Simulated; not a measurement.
# BaS2Ag2, PBE with spin-orbit coupling: a self-consistent calculation at fixed positions

Program: an electronic-structure code (development build), plane waves with its own PAW datasets. The cell is a known structure type with other elements put in, at an estimated volume. It was generated, and needn't be a real material.

## Input

Lengths are in Å, energies in eV and positions fractional. Keys for the starting density, mixing and convergence are left out.

```yaml
crystal:
  lattice:
    - [0.0, 4.044878, 0.0]
    - [4.044878, 0.0, 0.0]
    - [2.022439, 2.022439, -6.60071]
  atoms:
    - { symbol: Ba, position: [0.0, 0.0, 0.0] }
    - { symbol: S, position: [0.3614, 0.3614, 0.2772] }
    - { symbol: S, position: [0.6386, 0.6386, 0.7228] }
    - { symbol: Ag, position: [0.75, 0.25, 0.5] }
    - { symbol: Ag, position: [0.25, 0.75, 0.5] }
kpoints:
  mp_grid: { grid: [5, 5, 3], shift: [0.5, 0.5, 0.5] }
magnetization:
  noncollinear: true
  spin_orbit: true
scf:
  occupations: { method: fermi_dirac }
hamiltonian:
  pseudopotentials: { kind: paw_fr }
  xc: pbe
basis:
  ecutwfc: 420
```

## Result

- Free energy: -22947.9070 eV per cell, -4589.5814 eV per atom (its zero depends on the PAW datasets)
- Energy extrapolated to zero smearing: -22947.9069 eV per cell
- Valence electrons: 60
- k-points at the start of the run: 24
- Spin: spinor wavefunctions, with every site's spin moment under 0.01 μB

Electrons near each atom are the smooth valence density's integral over a sphere (radii in Å: Ba 1.40, S 1.32, Ag 1.40). The spheres may overlap, only waves up to 11 Å⁻¹ are summed, and the values aren't ionic charges.

| Atom | Electrons |
|---|---|
| Ba 1 | 7.33 |
| S 2 | 5.46 |
| S 3 | 5.46 |
| Ag 4 | 18.29 |
| Ag 5 | 18.29 |

Long-wave Fourier components of the smooth valence density, as the integral over the cell of the density times exp(-iG·r), in electrons:

| h k l | d, Å | Re | Im |
|---|---|---|---|
| 0 0 1 | 6.601 | -28.7 | 0.00 |
| 0 1 0 | 3.867 | 0.09 | 0.00 |
| 0 1 1 | 3.867 | 0.09 | 0.00 |
| 1 0 0 | 3.867 | 0.09 | 0.00 |
| 1 0 1 | 3.867 | 0.09 | 0.00 |
| 0 0 2 | 3.300 | 25.0 | 0.00 |
| 0 1 2 | 2.978 | 7.80 | 0.00 |
| 0 1 -1 | 2.978 | 7.80 | 0.00 |
| 1 0 2 | 2.978 | 7.80 | 0.00 |
| 1 0 -1 | 2.978 | 7.80 | 0.00 |
| 1 1 1 | 2.860 | -16.4 | 0.00 |
| 1 -1 0 | 2.860 | -16.4 | 0.00 |
| 1 1 0 | 2.624 | 24.7 | 0.00 |
| 1 1 2 | 2.624 | 24.7 | 0.00 |

This state isn't known to be the ground state.
